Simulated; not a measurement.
# Pt2V4, a composed functional: a self-consistent calculation at fixed positions

Program: an electronic-structure code (development build), plane waves with its own PAW datasets. The cell is a known structure type with other elements put in, at an estimated volume. It was generated, and needn't be a real material.

## Input

Lengths are in Å, energies in eV and positions fractional. Keys for the starting density, mixing and convergence are left out.

```yaml
crystal:
  lattice:
    - [0.0, 0.0, 4.612598]
    - [2.827236, -2.827236, 2.306299]
    - [2.827236, 2.827236, -2.306299]
  atoms:
    - { symbol: Pt, position: [0.25, 0.0, 0.0] }
    - { symbol: Pt, position: [0.75, 0.0, 0.0] }
    - { symbol: V, position: [0.6608, 0.5, 0.8216] }
    - { symbol: V, position: [0.1608, 0.1784, 0.5] }
    - { symbol: V, position: [0.3392, 0.5, 0.1784] }
    - { symbol: V, position: [0.8392, 0.8216, 0.5] }
kpoints:
  mp_grid: { grid: [5, 5, 5], shift: [0.0, 0.5, 0.5] }
magnetization:
  spin_polarized: false
scf:
  occupations: { method: fermi_dirac }
  lower_state_search: "off"
hamiltonian:
  pseudopotentials: { kind: paw }
  xc: { exchange: slater, correlation: pbe }
basis:
  ecutwfc: 420
```

## Result

- Free energy: -35653.5582 eV per cell, -5942.2597 eV per atom (its zero depends on the PAW datasets)
- Energy extrapolated to zero smearing: -35653.4682 eV per cell
- Valence electrons: 88
- k-points at the start of the run: 18
- Spin: not polarised

Electrons near each atom are the smooth valence density's integral over a sphere (radii in Å: Pt 1.40, V 1.40). The spheres may overlap, only waves up to 11 Å⁻¹ are summed, and the values aren't ionic charges.

| Atom | Electrons |
|---|---|
| Pt 1 | 18.35 |
| Pt 2 | 18.35 |
| V 3 | 12.96 |
| V 4 | 12.96 |
| V 5 | 12.96 |
| V 6 | 12.96 |

Long-wave Fourier components of the smooth valence density, as its integral over the cell times exp(-iG·r), in electrons:

| h k l | d, Å | Re | Im |
|---|---|---|---|
| 0 0 1 | 3.998 | 15.4 | 0.00 |
| 0 1 0 | 3.998 | 15.4 | 0.00 |
| 0 1 1 | 2.827 | 6.39 | 0.00 |
| 0 1 -1 | 2.827 | 6.39 | 0.00 |
| 2 1 -1 | 2.306 | 10.4 | 0.00 |
| 1 0 1 | 2.217 | -19.3 | 0.00 |
| 1 0 -2 | 2.217 | 19.3 | 0.00 |
| 1 1 1 | 2.217 | 19.3 | 0.00 |
| 1 1 -2 | 2.217 | -19.3 | 0.00 |
| 1 2 0 | 2.217 | -19.3 | 0.00 |
| 1 2 -1 | 2.217 | 19.3 | 0.00 |
| 1 -1 0 | 2.217 | 19.3 | 0.00 |
| 1 -1 -1 | 2.217 | -19.3 | 0.00 |
| 0 0 2 | 1.999 | 16.8 | 0.00 |

This state isn't known to be the ground state.
